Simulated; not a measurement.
# Os2BaP2, PBE: a self-consistent calculation at fixed positions

Program: an electronic-structure code (development build), plane waves with its own PAW datasets. The cell is a known structure type with other elements put in, at an estimated volume. It was generated, and needn't be a real material.

## Input

Lengths are in Å, energies in eV and positions fractional. Keys for the starting density, mixing and convergence are left out.

```yaml
crystal:
  lattice:
    - [0.0, 3.85884961, 0.0]
    - [3.85884961, 0.0, 0.0]
    - [1.92942431, 1.92942431, -6.25153647]
  atoms:
    - { symbol: Os, position: [0.75, 0.25, 0.5], spin: 2, spin_axis: [0.27632, -0.14529, -0.95002] }
    - { symbol: Os, position: [0.25, 0.75, 0.5], spin: 2, spin_axis: [0.87927, -0.24548, 0.40819] }
    - { symbol: Ba, position: [0.0, 0.0, 0.0] }
    - { symbol: P, position: [0.3456, 0.3456, 0.3088] }
    - { symbol: P, position: [0.6544, 0.6544, 0.6912] }
kpoints:
  mp_grid: { grid: [5, 5, 3], shift: [0.5, 0.5, 0.5] }
magnetization:
  noncollinear: true
  spin_orbit: false
scf:
  occupations: { method: fermi_dirac }
hamiltonian:
  pseudopotentials: { kind: paw }
  xc: pbe
basis:
  ecutwfc: 420
```

## Result

- Free energy: -30232.8095 eV per cell, -6046.5619 eV per atom (its zero depends on the PAW datasets)
- Energy extrapolated to zero smearing: -30232.7627 eV per cell
- Valence electrons: 52
- k-points at the start of the run: 24
- Spin: spinor wavefunctions, with every site's spin moment under 0.01 μB

Electrons near each atom are the smooth valence density's integral over a sphere (radii in Å: Os 1.40, Ba 1.40, P 1.39). The spheres may overlap, only waves up to 11 Å⁻¹ are summed, and the values aren't ionic charges.

| Atom | Electrons |
|---|---|
| Os 1 | 15.56 |
| Os 2 | 15.56 |
| Ba 3 | 7.42 |
| P 4 | 5.65 |
| P 5 | 5.65 |

Long-wave Fourier components of the smooth valence density, as its integral over the cell times exp(-iG·r), in electrons:

| h k l | d, Å | Re | Im |
|---|---|---|---|
| 0 0 1 | 6.252 | -23.2 | 0.00 |
| 0 1 0 | 3.687 | 1.77 | 0.00 |
| 0 1 1 | 3.687 | 1.77 | 0.00 |
| 1 0 0 | 3.687 | 1.77 | 0.00 |
| 1 0 1 | 3.687 | 1.77 | 0.00 |
| 0 0 2 | 3.126 | 19.6 | 0.00 |
| 0 1 -1 | 2.832 | 6.03 | 0.00 |
| 1 0 -1 | 2.832 | 6.03 | 0.00 |
| 0 1 2 | 2.832 | 6.03 | 0.00 |
| 1 0 2 | 2.832 | 6.03 | 0.00 |
| 1 1 1 | 2.729 | -10.7 | 0.00 |
| 1 -1 0 | 2.729 | -10.7 | 0.00 |
| 1 -1 1 | 2.501 | 16.3 | 0.00 |
| 1 -1 -1 | 2.501 | 16.3 | 0.00 |

This state isn't known to be the ground state.
